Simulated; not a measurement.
# Ti2P2, r2SCAN: a self-consistent calculation at fixed positions

Program: an electronic-structure code (development build), plane waves with its own PAW datasets. The cell is a known structure type with other elements put in, at an estimated volume. It was generated, and needn't be a real material.

## Input

Lengths are in Å, energies in eV and positions fractional. Keys for the starting density, mixing and convergence are left out.

```yaml
crystal:
  lattice:
    - [5.1139983, 2.55699915, 2.55699915]
    - [2.55699915, 5.1139983, 2.55699915]
    - [2.55699915, 2.55699915, 5.1139983]
  atoms:
    - { symbol: Ti, position: [0.0, 0.0, 0.0], spin: 1.0 }
    - { symbol: Ti, position: [0.5, 0.5, 0.5], spin: 1.0 }
    - { symbol: P, position: [0.25, 0.25, 0.25] }
    - { symbol: P, position: [0.75, 0.75, 0.75] }
kpoints:
  mp_grid: { grid: [6, 6, 6], shift: [0.5, 0.5, 0.5] }
magnetization:
  spin_polarized: true
scf:
  occupations: { method: fermi_dirac }
hamiltonian:
  pseudopotentials: { kind: paw }
  xc: r2scan
basis:
  ecutwfc: 500
```

## Result

- Free energy: -6531.8761 eV per cell, -1632.9690 eV per atom (its zero depends on the PAW datasets)
- Energy extrapolated to zero smearing: -6531.8353 eV per cell
- Valence electrons: 34
- k-points at the start of the run: 28
- Spin: collinear, with every site's spin moment under 0.01 μB

Electrons near each atom are the smooth valence density's integral over a sphere (radii in Å: Ti 1.40, P 1.39). The spheres may overlap, only waves up to 11 Å⁻¹ are summed, and the values aren't ionic charges.

| Atom | Electrons |
|---|---|
| Ti 1 | 10.87 |
| Ti 2 | 10.87 |
| P 3 | 4.78 |
| P 4 | 4.78 |

Long-wave Fourier components of the smooth valence density, as the integral over the cell of the density times exp(-iG·r), in electrons:

| h k l | d, Å | Re | Im |
|---|---|---|---|
| 0 1 1 | 2.953 | 10.8 | 0.00 |
| 1 0 1 | 2.953 | 10.8 | 0.00 |
| 1 1 0 | 2.953 | 10.8 | 0.00 |
| 2 2 2 | 2.953 | 10.8 | 0.00 |
| 1 2 1 | 2.557 | 14.9 | 0.00 |
| 2 1 1 | 2.557 | 14.9 | 0.00 |
| 1 1 2 | 2.557 | 14.9 | 0.00 |
| 0 1 -1 | 1.808 | 8.46 | 0.00 |
| 3 2 3 | 1.808 | 8.46 | 0.00 |
| 1 0 -1 | 1.808 | 8.46 | 0.00 |
| 1 -1 0 | 1.808 | 8.46 | 0.00 |
| 3 3 2 | 1.808 | 8.46 | 0.00 |
| 2 3 3 | 1.808 | 8.46 | 0.00 |
| 3 1 2 | 1.542 | 6.81 | 0.00 |

This state isn't known to be the ground state.
